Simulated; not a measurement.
# Co2Ge2Ce2, a composed functional: a self-consistent calculation at fixed positions

Program: an electronic-structure code (development build), plane waves with its own PAW datasets. The cell is strained, with displaced atoms. It was generated, and needn't be a real material.

## Input

Lengths are in Å, energies in eV and positions fractional. Keys for the starting density, mixing and convergence are left out.

```yaml
crystal:
  lattice:
    - [4.032655, 0.024, 0.079098]
    - [0.024, 4.12444, -0.098122]
    - [0.130218, -0.161537, 6.965351]
  atoms:
    - { symbol: Co, position: [0.975916, 0.986773, 0.005658] }
    - { symbol: Co, position: [0.507118, 0.49112, 0.995402] }
    - { symbol: Ge, position: [0.015206, 0.49615, 0.820427] }
    - { symbol: Ge, position: [0.51672, 0.999297, 0.179966] }
    - { symbol: Ce, position: [0.019879, 0.485174, 0.341662] }
    - { symbol: Ce, position: [0.505758, 0.001038, 0.677836] }
kpoints:
  mp_grid: { grid: [3, 3, 2], shift: [0, 0, 0] }
magnetization:
  spin_polarized: false
scf:
  occupations: { method: fermi_dirac, width: 0.0937 }
hamiltonian:
  pseudopotentials: { kind: paw }
  xc: { exchange: pbe, correlation: pbe, exx: { coeff: 0.288 } }
basis:
  ecutwfc: 420
```

## Result

The hybrid ran on the mesh above. Its free energy and density were then corrected to a 5×5×3 mesh, by adding the change that a PBE run showed between the two meshes.

- Free energy: -31996.4912 eV per cell, -5332.7485 eV per atom (its zero depends on the PAW datasets)
- Valence electrons: 86
- k-points at the start of the run: 10
- Spin: not polarised

Electrons near each atom are the smooth valence density's integral over a sphere (radii in Å: Co 1.39, Ge 1.40, Ce 1.40). The spheres may overlap, only waves up to 11 Å⁻¹ are summed, and the values aren't ionic charges.

| Atom | Electrons |
|---|---|
| Co 1 | 17.00 |
| Co 2 | 16.91 |
| Ge 3 | 13.27 |
| Ge 4 | 13.33 |
| Ce 5 | 9.28 |
| Ce 6 | 9.27 |

Long-wave Fourier components of the smooth valence density, as its integral over the cell times exp(-iG·r), in electrons:

| h k l | d, Å | Re | Im |
|---|---|---|---|
| 0 0 1 | 6.956 | 33.4 | 0.47 |
| 0 1 0 | 4.121 | 0.01 | -0.55 |
| 1 0 0 | 4.030 | -0.19 | 2.29 |
| 0 1 -1 | 3.621 | 0.67 | 10.6 |
| 1 0 1 | 3.547 | 0.47 | 11.3 |
| 0 0 2 | 3.478 | 7.77 | 0.58 |
| 0 1 1 | 3.474 | 0.47 | -9.53 |
| 1 0 -1 | 3.430 | -1.87 | -5.33 |
| 1 1 0 | 2.900 | -2.51 | 5.00 |
| 1 -1 0 | 2.863 | -1.93 | 2.75 |
| 0 1 -2 | 2.722 | -1.45 | 22.4 |
| 1 -1 1 | 2.705 | 20.1 | -0.28 |
| 1 0 2 | 2.685 | 2.66 | 20.7 |
| 1 1 -1 | 2.682 | 18.9 | 3.75 |

This state isn't known to be the ground state.
